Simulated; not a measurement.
# Sr2Sn2H2Ga2, PBE: a self-consistent calculation at fixed positions

Program: an electronic-structure code (development build), plane waves with its own PAW datasets. The cell is strained, with displaced atoms. It was generated, and needn't be a real material.

## Input

Lengths are in Å, energies in eV and positions fractional. Keys for the starting density, mixing and convergence are left out.

```yaml
crystal:
  lattice:
    - [4.662071, 0.27863, -5.320242]
    - [-2.097037, 3.93669, -0.006306]
    - [4.35241, 0.082984, 5.052831]
  atoms:
    - { symbol: Sr, position: [0.011598, 0.952704, 0.998317] }
    - { symbol: Sr, position: [0.490769, 0.982034, 0.502709] }
    - { symbol: Sn, position: [0.426531, 0.716748, 0.910366] }
    - { symbol: Sn, position: [0.94807, 0.674361, 0.391493] }
    - { symbol: H, position: [0.398143, 0.35687, 0.297594] }
    - { symbol: H, position: [0.854285, 0.356508, 0.813377] }
    - { symbol: Ga, position: [0.052311, 0.31726, 0.630753] }
    - { symbol: Ga, position: [0.507697, 0.308613, 0.185251] }
kpoints:
  mp_grid: { grid: [3, 5, 3], shift: [0.0, 0.0, 0.0] }
magnetization:
  spin_polarized: false
scf:
  occupations: { method: cold, width: 0.024 }
  lower_state_search: "off"
hamiltonian:
  pseudopotentials: { kind: paw }
  xc: pbe
basis:
  ecutwfc: 420
```

## Result

- Free energy: -26734.6831 eV per cell, -3341.8354 eV per atom (its zero depends on the PAW datasets)
- Energy extrapolated to zero smearing: -26734.6831 eV per cell
- Valence electrons: 76
- k-points at the start of the run: 23
- Spin: not polarised

Electrons near each atom are the smooth valence density's integral over a sphere (radii in Å: Sr 1.40, Sn 1.40, H 0.66, Ga 1.40). The spheres may overlap, only waves up to 11 Å⁻¹ are summed, and the values aren't ionic charges.

| Atom | Electrons |
|---|---|
| Sr 1 | 8.02 |
| Sr 2 | 8.02 |
| Sn 3 | 12.32 |
| Sn 4 | 12.30 |
| H 5 | 1.00 |
| H 6 | 0.61 |
| Ga 7 | 11.99 |
| Ga 8 | 12.61 |

Long-wave Fourier components of the smooth valence density, as its integral over the cell times exp(-iG·r), in electrons:

| h k l | d, Å | Re | Im |
|---|---|---|---|
| 1 0 0 | 6.610 | -0.15 | -5.64 |
| 0 0 1 | 6.183 | -2.34 | -3.12 |
| 1 0 -1 | 5.178 | -20.9 | -11.2 |
| 1 -1 0 | 4.090 | -2.26 | -1.89 |
| 0 1 -1 | 4.088 | 4.58 | 2.77 |
| 1 0 1 | 4.056 | -7.10 | 3.37 |
| 0 1 0 | 4.016 | -4.02 | 0.96 |
| 1 -1 1 | 3.797 | -16.0 | -3.15 |
| 2 0 0 | 3.305 | 39.7 | 6.91 |
| 2 0 -1 | 3.258 | -5.54 | 9.09 |
| 1 1 -1 | 3.226 | 3.24 | 0.40 |
| 1 -1 -1 | 3.123 | 34.4 | 6.62 |
| 2 -1 0 | 3.111 | 14.6 | 0.30 |
| 1 0 -2 | 3.100 | 6.41 | -1.02 |

This state isn't known to be the ground state.
